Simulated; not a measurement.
# MnN, a composed functional: a self-consistent calculation at fixed positions

Program: an electronic-structure code (development build), plane waves with its own PAW datasets. The cell is a known structure type with other elements put in, at an estimated volume. It was generated, and needn't be a real material.

## Input

Lengths are in Å, energies in eV and positions fractional. Keys for the starting density, mixing and convergence are left out.

```yaml
crystal:
  lattice:
    - [3.82635, 0.0, 0.0]
    - [0.0, 5.981589, 0.0]
    - [0.0, 0.0, 3.554151]
  atoms:
    - { symbol: Mn, position: [0.0, 0.0, 0.0] }
    - { symbol: "N", position: [0.5, 0.0, 0.0] }
kpoints:
  mp_grid: { grid: [5, 3, 5], shift: [0.5, 0.0, 0.5] }
magnetization:
  spin_polarized: false
scf:
  occupations: { method: fermi_dirac }
  lower_state_search: "off"
hamiltonian:
  pseudopotentials: { kind: paw }
  xc: { exchange: r2scan, correlation: pbesol }
basis:
  ecutwfc: 500
```

## Result

- Free energy: -4288.5549 eV per cell, -2144.2774 eV per atom (its zero depends on the PAW datasets)
- Energy extrapolated to zero smearing: -4288.5265 eV per cell
- Valence electrons: 20
- k-points at the start of the run: 18
- Spin: not polarised

Electrons near each atom are the smooth valence density's integral over a sphere (radii in Å: Mn 1.40, N 1.02). The spheres may overlap, only waves up to 11 Å⁻¹ are summed, and the values aren't ionic charges.

| Atom | Electrons |
|---|---|
| Mn 1 | 14.36 |
| N 2 | 4.64 |

Long-wave Fourier components of the smooth valence density, as its integral over the cell times exp(-iG·r), in electrons:

| h k l | d, Å | Re | Im |
|---|---|---|---|
| 0 1 0 | 5.982 | 18.0 | 0.00 |
| 1 0 0 | 3.826 | 7.34 | 0.00 |
| 0 0 1 | 3.554 | 14.9 | 0.00 |
| 1 1 0 | 3.223 | 7.09 | 0.00 |
| 1 -1 0 | 3.223 | 7.09 | 0.00 |
| 0 1 1 | 3.055 | 13.8 | 0.00 |
| 0 1 -1 | 3.055 | 13.8 | 0.00 |
| 0 2 0 | 2.991 | 13.8 | 0.00 |
| 1 0 1 | 2.604 | 6.36 | 0.00 |
| 1 0 -1 | 2.604 | 6.36 | 0.00 |
| 1 1 1 | 2.388 | 6.19 | 0.00 |
| 1 1 -1 | 2.388 | 6.19 | 0.00 |
| 1 -1 1 | 2.388 | 6.19 | 0.00 |
| 1 -1 -1 | 2.388 | 6.19 | 0.00 |

This state isn't known to be the ground state.
